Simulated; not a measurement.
# Ni2Br4CdF2, r2SCAN: a self-consistent calculation at fixed positions

Program: an electronic-structure code (development build), plane waves with its own PAW datasets. The cell is a stack of two films. It was generated, and needn't be a real material.

## Input

Lengths are in Å, energies in eV and positions fractional. Keys for the starting density, mixing and convergence are left out.

```yaml
crystal:
  lattice:
    - [3.842929, 0.022664, 0.000185]
    - [1.901836, -3.278922, 0.002069]
    - [0.000753, -0.009304, 15.159515]
  atoms:
    - { symbol: Ni, position: [0.571197, 0.318141, 0.187613] }
    - { symbol: Ni, position: [0.258237, 0.968052, 0.588178] }
    - { symbol: Br, position: [0.904386, 0.631105, 0.099455] }
    - { symbol: Br, position: [0.670271, 0.263943, 0.481123] }
    - { symbol: Br, position: [0.271682, 0.968965, 0.286348] }
    - { symbol: Br, position: [0.974938, 0.579295, 0.668327] }
    - { symbol: Cd, position: [0.840763, 0.764285, 0.962781] }
    - { symbol: F, position: [0.752127, 0.775868, 0.806092] }
    - { symbol: F, position: [0.476062, 0.39133, 0.907941] }
kpoints:
  mp_grid: { grid: [5, 6, 2], shift: [0.5, 0.0, 0.0] }
magnetization:
  spin_polarized: false
scf:
  occupations: { method: fermi_dirac }
  lower_state_search: "off"
hamiltonian:
  pseudopotentials: { kind: paw }
  xc: r2scan
basis:
  ecutwfc: 500
```

## Result

- Free energy: -32748.0775 eV per cell, -3638.6753 eV per atom (its zero depends on the PAW datasets)
- Energy extrapolated to zero smearing: -32747.8783 eV per cell
- Valence electrons: 98
- k-points at the start of the run: 32
- Spin: not polarised

Electrons near each atom are the smooth valence density's integral over a sphere (radii in Å: Ni 1.38, Br 1.40, Cd 1.40, F 0.96). The spheres may overlap, only waves up to 11 Å⁻¹ are summed, and the values aren't ionic charges.

| Atom | Electrons |
|---|---|
| Ni 1 | 17.23 |
| Ni 2 | 17.24 |
| Br 3 | 6.56 |
| Br 4 | 5.99 |
| Br 5 | 6.06 |
| Br 6 | 6.03 |
| Cd 7 | 18.89 |
| F 8 | 6.61 |
| F 9 | 6.67 |

Long-wave Fourier components of the smooth valence density, as its integral over the cell times exp(-iG·r), in electrons:

| h k l | d, Å | Re | Im |
|---|---|---|---|
| 0 0 1 | 15.159 | 12.8 | 2.39 |
| 0 0 2 | 7.580 | 8.66 | -15.0 |
| 0 0 3 | 5.053 | -5.37 | 33.4 |
| 0 0 4 | 3.790 | -1.93 | 13.2 |
| 1 0 0 | 3.336 | -7.57 | 11.0 |
| 1 1 0 | 3.301 | -3.09 | 8.95 |
| 0 1 0 | 3.290 | 3.49 | 7.36 |
| 1 0 -1 | 3.258 | -2.58 | 14.3 |
| 1 0 1 | 3.257 | 3.90 | 38.0 |
| 1 1 1 | 3.226 | -4.31 | 11.2 |
| 1 1 -1 | 3.225 | -18.1 | 42.8 |
| 0 1 1 | 3.216 | -36.3 | 16.6 |
| 0 1 -1 | 3.214 | 2.45 | 2.31 |
| 1 0 -2 | 3.054 | 24.4 | -1.49 |

This state isn't known to be the ground state.
